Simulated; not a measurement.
# Fe2C2O6, PBE +U: a self-consistent calculation at fixed positions

Program: an electronic-structure code (development build), plane waves with its own PAW datasets. The cell matches entry 9014944 of the Crystallography Open Database, at 0.965 times its volume per atom.

## Input

Lengths are in Å, energies in eV and positions fractional. Keys for the starting density, mixing and convergence are left out.

```yaml
crystal:
  lattice:
    - [2.23021595, 1.28761622, 4.39390091]
    - [-2.23021595, 1.28761622, 4.39390091]
    - [0.0, -2.57523243, 4.39390091]
  atoms:
    - { symbol: Fe, position: [0.0, 0.0, 0.0], spin: 4.0 }
    - { symbol: Fe, position: [0.5, 0.5, 0.5], spin: -4.0 }
    - { symbol: C, position: [0.25, 0.25, 0.25], spin: 0.0 }
    - { symbol: C, position: [0.75, 0.75, 0.75], spin: 0.0 }
    - { symbol: O, position: [0.528, 0.972, 0.25], spin: 0.0 }
    - { symbol: O, position: [0.25, 0.528, 0.972], spin: 0.0 }
    - { symbol: O, position: [0.972, 0.25, 0.528], spin: 0.0 }
    - { symbol: O, position: [0.472, 0.028, 0.75], spin: 0.0 }
    - { symbol: O, position: [0.75, 0.472, 0.028], spin: 0.0 }
    - { symbol: O, position: [0.028, 0.75, 0.472], spin: 0.0 }
kpoints:
  mp_grid: { grid: [5, 5, 5], shift: [0.5, 0.5, 0.5] }
magnetization:
  spin_polarized: true
scf:
  occupations: { method: gaussian, width: 0.1208 }
hamiltonian:
  pseudopotentials: { kind: paw }
  xc: pbe
  hubbard:
    projectors: all-electron-ortho-atomic
    sites: [{ species: Fe, l: d, u: 3.07, j: 0.9 }]
basis:
  ecutwfc: 420
```

## Result

- Free energy: -12861.0079 eV per cell, -1286.1008 eV per atom (its zero depends on the PAW datasets)
- Energy extrapolated to zero smearing: -12861.0079 eV per cell
- Valence electrons: 76
- k-points at the start of the run: 63 (the crystal's symmetry wasn't imposed)
- Spin: collinear
- Total spin moment of the cell: about 0.0 μB

Electrons near each atom are the smooth valence density's integral over a sphere (radii in Å: Fe 1.40, C 1.06, O 0.95). The spheres may overlap, only waves up to 11 Å⁻¹ are summed, and the values aren't ionic charges. The spin moments are the program's own, from other spheres that don't overlap.

| Atom | Electrons | Spin moment, μB |
|---|---|---|
| Fe 1 | 16.52 | -0.02 |
| Fe 2 | 16.52 | 0.02 |
| C 3 | 6.59 | 0.00 |
| C 4 | 6.59 | 0.00 |
| O 5 | 6.14 | 0.01 |
| O 6 | 6.14 | 0.00 |
| O 7 | 6.14 | -0.01 |
| O 8 | 6.14 | 0.01 |
| O 9 | 6.14 | 0.00 |
| O 10 | 6.14 | -0.01 |

Long-wave Fourier components of the smooth valence density, as its integral over the cell times exp(-iG·r), in electrons:

| h k l | d, Å | Re | Im |
|---|---|---|---|
| 1 1 0 | 3.333 | 13.4 | 0.00 |
| 0 1 1 | 3.333 | 13.4 | 0.00 |
| 1 0 1 | 3.333 | 13.4 | 0.00 |
| 1 1 2 | 2.507 | 28.7 | 0.00 |
| 1 2 1 | 2.507 | 28.7 | 0.00 |
| 2 1 1 | 2.507 | 28.8 | 0.00 |
| 0 1 -1 | 2.230 | 12.4 | 0.00 |
| 1 0 -1 | 2.230 | 12.3 | 0.00 |
| 1 -1 0 | 2.230 | 12.3 | 0.00 |
| 2 2 2 | 2.197 | -4.86 | 0.00 |
| 1 2 0 | 1.989 | -14.0 | 0.00 |
| 2 1 0 | 1.989 | 14.0 | 0.00 |
| 0 1 2 | 1.989 | -14.0 | 0.00 |
| 1 0 2 | 1.989 | 14.0 | 0.00 |

This state isn't known to be the ground state.
